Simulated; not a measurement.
# Dy2H4B4, r2SCAN: a self-consistent calculation at fixed positions

Program: an electronic-structure code (development build), plane waves with its own PAW datasets. The cell is a known structure type with other elements put in, at an estimated volume. It was generated, and needn't be a real material.

## Input

Lengths are in Å, energies in eV and positions fractional. Keys for the starting density, mixing and convergence are left out.

```yaml
crystal:
  lattice:
    - [3.34977773, 3.34977773, 0.0]
    - [-3.34977773, 3.34977773, 0.0]
    - [1.67488937, 1.67488937, -4.47063228]
  atoms:
    - { symbol: Dy, position: [0.0, 0.0, 0.0] }
    - { symbol: Dy, position: [0.5, 0.5, 0.0] }
    - { symbol: H, position: [0.0, 0.75, 0.5] }
    - { symbol: H, position: [0.5, 0.25, 0.5] }
    - { symbol: H, position: [0.0, 0.25, 0.5] }
    - { symbol: H, position: [0.5, 0.75, 0.5] }
    - { symbol: B, position: [0.375, 0.0, 0.25] }
    - { symbol: B, position: [0.875, 0.5, 0.25] }
    - { symbol: B, position: [0.125, 0.5, 0.75] }
    - { symbol: B, position: [0.625, 0.0, 0.75] }
kpoints:
  mp_grid: { grid: [4, 4, 4], shift: [0.0, 0.5, 0.0] }
magnetization:
  spin_polarized: true
scf:
  occupations: { method: fermi_dirac }
hamiltonian:
  pseudopotentials: { kind: paw }
  xc: r2scan
basis:
  ecutwfc: 500
```

## Result

- Free energy: -21917.0561 eV per cell, -2191.7056 eV per atom (its zero depends on the PAW datasets)
- Energy extrapolated to zero smearing: -21916.9736 eV per cell
- Valence electrons: 56
- k-points at the start of the run: 32 (the crystal's symmetry wasn't imposed)
- Spin: collinear
- Total spin moment of the cell: about 10.6 μB

Electrons near each atom are the smooth valence density's integral over a sphere (radii in Å: Dy 1.40, H 0.66, B 1.15). The spheres may overlap, only waves up to 11 Å⁻¹ are summed, and the values aren't ionic charges. The spin moments are the program's own, from other spheres that don't overlap.

| Atom | Electrons | Spin moment, μB |
|---|---|---|
| Dy 1 | 17.95 | 4.99 |
| Dy 2 | 17.95 | 4.99 |
| H 3 | 0.51 | -0.01 |
| H 4 | 0.51 | -0.01 |
| H 5 | 0.51 | -0.01 |
| H 6 | 0.51 | -0.01 |
| B 7 | 2.47 | 0.05 |
| B 8 | 2.47 | 0.05 |
| B 9 | 2.47 | 0.05 |
| B 10 | 2.47 | 0.05 |

Long-wave Fourier components of the smooth valence density, as its integral over the cell times exp(-iG·r), in electrons:

| h k l | d, Å | Re | Im |
|---|---|---|---|
| 0 0 1 | 4.471 | 28.4 | 0.00 |
| 1 -1 1 | 3.137 | 21.7 | 0.00 |
| 1 1 1 | 3.137 | 21.7 | 0.00 |
| 1 -1 0 | 3.137 | 21.7 | 0.00 |
| 1 1 0 | 3.137 | 21.7 | 0.00 |
| 0 2 0 | 2.369 | 21.4 | 0.00 |
| 2 0 1 | 2.369 | 21.4 | 0.00 |
| 0 0 2 | 2.235 | 18.4 | 0.00 |
| 1 -1 2 | 2.227 | 21.1 | 0.00 |
| 1 1 2 | 2.227 | 21.1 | 0.00 |
| 1 1 -1 | 2.227 | 21.1 | 0.00 |
| 1 -1 -1 | 2.227 | 21.1 | 0.00 |
| 2 0 2 | 2.093 | 19.7 | 0.00 |
| 0 2 1 | 2.093 | 19.8 | 0.00 |

This state isn't known to be the ground state. An open f shell has many self-consistent states, and a run often ends in a higher one.
